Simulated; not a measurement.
# Ni4Ce4Sn4, PBE: a self-consistent calculation at fixed positions

Program: an electronic-structure code (development build), plane waves with its own PAW datasets. The cell is strained, with displaced atoms. It was generated, and needn't be a real material.

## Input

Lengths are in Å, energies in eV and positions fractional. Keys for the starting density, mixing and convergence are left out.

```yaml
crystal:
  lattice:
    - [7.730739, -0.115266, -0.009935]
    - [-0.070358, 4.712635, -0.017641]
    - [-0.009985, -0.029047, 7.937035]
  atoms:
    - { symbol: Ni, position: [0.790459, 0.217493, 0.610907] }
    - { symbol: Ni, position: [0.685682, 0.806888, 0.086202] }
    - { symbol: Ni, position: [0.3248, 0.301074, 0.904647] }
    - { symbol: Ni, position: [0.201119, 0.660293, 0.416141] }
    - { symbol: Ce, position: [0.007878, 0.218458, 0.140739] }
    - { symbol: Ce, position: [0.528934, 0.717942, 0.677739] }
    - { symbol: Ce, position: [0.510686, 0.243593, 0.359686] }
    - { symbol: Ce, position: [0.966148, 0.772406, 0.816524] }
    - { symbol: Sn, position: [0.186047, 0.211407, 0.635708] }
    - { symbol: Sn, position: [0.344367, 0.714635, 0.076871] }
    - { symbol: Sn, position: [0.66324, 0.261694, 0.96427] }
    - { symbol: Sn, position: [0.823099, 0.811219, 0.486835] }
kpoints:
  mp_grid: { grid: [3, 4, 3], shift: [0.0, 0.5, 0.5] }
magnetization:
  spin_polarized: false
scf:
  occupations: { method: fermi_dirac }
  lower_state_search: "off"
hamiltonian:
  pseudopotentials: { kind: paw }
  xc: pbe
basis:
  ecutwfc: 420
```

## Result

- Free energy: -73759.9951 eV per cell, -6146.6663 eV per atom (its zero depends on the PAW datasets)
- Energy extrapolated to zero smearing: -73759.5009 eV per cell
- Valence electrons: 176
- k-points at the start of the run: 18
- Spin: not polarised

Electrons near each atom are the smooth valence density's integral over a sphere (radii in Å: Ni 1.38, Ce 1.40, Sn 1.40). The spheres may overlap, only waves up to 11 Å⁻¹ are summed, and the values aren't ionic charges.

| Atom | Electrons |
|---|---|
| Ni 1 | 17.77 |
| Ni 2 | 17.57 |
| Ni 3 | 17.69 |
| Ni 4 | 17.23 |
| Ce 5 | 9.29 |
| Ce 6 | 9.41 |
| Ce 7 | 9.30 |
| Ce 8 | 9.42 |
| Sn 9 | 12.36 |
| Sn 10 | 12.34 |
| Sn 11 | 12.43 |
| Sn 12 | 12.64 |

Long-wave Fourier components of the smooth valence density, as the integral over the cell of the density times exp(-iG·r), in electrons:

| h k l | d, Å | Re | Im |
|---|---|---|---|
| 0 0 1 | 7.937 | 3.14 | 11.5 |
| 1 0 0 | 7.728 | -8.16 | 4.93 |
| 1 0 -1 | 5.544 | -17.9 | -4.68 |
| 1 0 1 | 5.529 | -23.5 | 3.46 |
| 0 1 0 | 4.711 | 0.20 | -3.02 |
| 1 -1 0 | 4.077 | 8.61 | 21.2 |
| 0 1 -1 | 4.064 | -25.4 | -4.97 |
| 0 1 1 | 4.038 | 23.2 | -2.08 |
| 1 1 0 | 3.970 | 3.51 | 23.6 |
| 0 0 2 | 3.968 | 35.1 | -13.6 |
| 2 0 0 | 3.864 | -41.4 | -0.08 |
| 1 -1 1 | 3.634 | 23.6 | 14.2 |
| 1 -1 -1 | 3.619 | 8.66 | -10.4 |
| 1 1 -1 | 3.562 | -15.4 | -3.75 |

This state isn't known to be the ground state. Spin polarisation was switched off, and a magnetic state may lie much lower.
